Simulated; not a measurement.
# PtCs2Cl6, r2SCAN: a self-consistent calculation at fixed positions

Program: an electronic-structure code (development build), plane waves with its own PAW datasets. The cell is a known structure type with other elements put in, at an estimated volume. It was generated, and needn't be a real material.

## Input

Lengths are in Å, energies in eV and positions fractional. Keys for the starting density, mixing and convergence are left out.

```yaml
crystal:
  lattice:
    - [7.163292, 0.0, 0.0]
    - [-3.581646, 6.203596, 0.0]
    - [0.0, 0.0, 5.747526]
  atoms:
    - { symbol: Pt, position: [0.0, 0.0, 0.5] }
    - { symbol: Cs, position: [0.6667, 0.3333, 0.19957] }
    - { symbol: Cs, position: [0.3333, 0.6667, 0.80043] }
    - { symbol: Cl, position: [0.1497, 0.2995, 0.2862] }
    - { symbol: Cl, position: [0.7005, 0.8502, 0.2862] }
    - { symbol: Cl, position: [0.1498, 0.8503, 0.2862] }
    - { symbol: Cl, position: [0.2995, 0.1497, 0.7138] }
    - { symbol: Cl, position: [0.8502, 0.7005, 0.7138] }
    - { symbol: Cl, position: [0.8503, 0.1498, 0.7138] }
kpoints:
  mp_grid: { grid: [3, 3, 3], shift: [0.0, 0.0, 0.5] }
magnetization:
  spin_polarized: false
scf:
  occupations: { method: fermi_dirac }
  lower_state_search: "off"
hamiltonian:
  pseudopotentials: { kind: paw }
  xc: r2scan
basis:
  ecutwfc: 500
```

## Result

- Free energy: -30422.3628 eV per cell, -3380.2625 eV per atom (its zero depends on the PAW datasets)
- Energy extrapolated to zero smearing: -30422.3628 eV per cell
- Valence electrons: 78
- k-points at the start of the run: 10
- Spin: not polarised

Electrons near each atom are the smooth valence density's integral over a sphere (radii in Å: Pt 1.40, Cs 1.40, Cl 1.28). The spheres may overlap, only waves up to 11 Å⁻¹ are summed, and the values aren't ionic charges.

| Atom | Electrons |
|---|---|
| Pt 1 | 17.63 |
| Cs 2 | 6.68 |
| Cs 3 | 6.68 |
| Cl 4 | 6.34 |
| Cl 5 | 6.34 |
| Cl 6 | 6.34 |
| Cl 7 | 6.34 |
| Cl 8 | 6.34 |
| Cl 9 | 6.34 |

Long-wave Fourier components of the smooth valence density, as the integral over the cell of the density times exp(-iG·r), in electrons:

| h k l | d, Å | Re | Im |
|---|---|---|---|
| 0 1 0 | 6.204 | 19.5 | 0.00 |
| 1 0 0 | 6.204 | 19.5 | 0.00 |
| 1 -1 0 | 6.204 | 19.5 | 0.00 |
| 0 0 1 | 5.747 | -19.3 | 0.00 |
| 0 1 1 | 4.216 | -18.5 | 0.00 |
| 0 1 -1 | 4.216 | -15.1 | 0.00 |
| 1 0 1 | 4.216 | -15.1 | 0.00 |
| 1 0 -1 | 4.216 | -18.5 | 0.00 |
| 1 -1 1 | 4.216 | -18.5 | 0.00 |
| 1 -1 -1 | 4.216 | -15.1 | 0.00 |
| 1 1 0 | 3.582 | 12.4 | -0.01 |
| 1 -2 0 | 3.582 | 12.4 | -0.01 |
| 2 -1 0 | 3.582 | 12.4 | 0.01 |
| 0 2 0 | 3.102 | -2.66 | 0.00 |

This state isn't known to be the ground state.
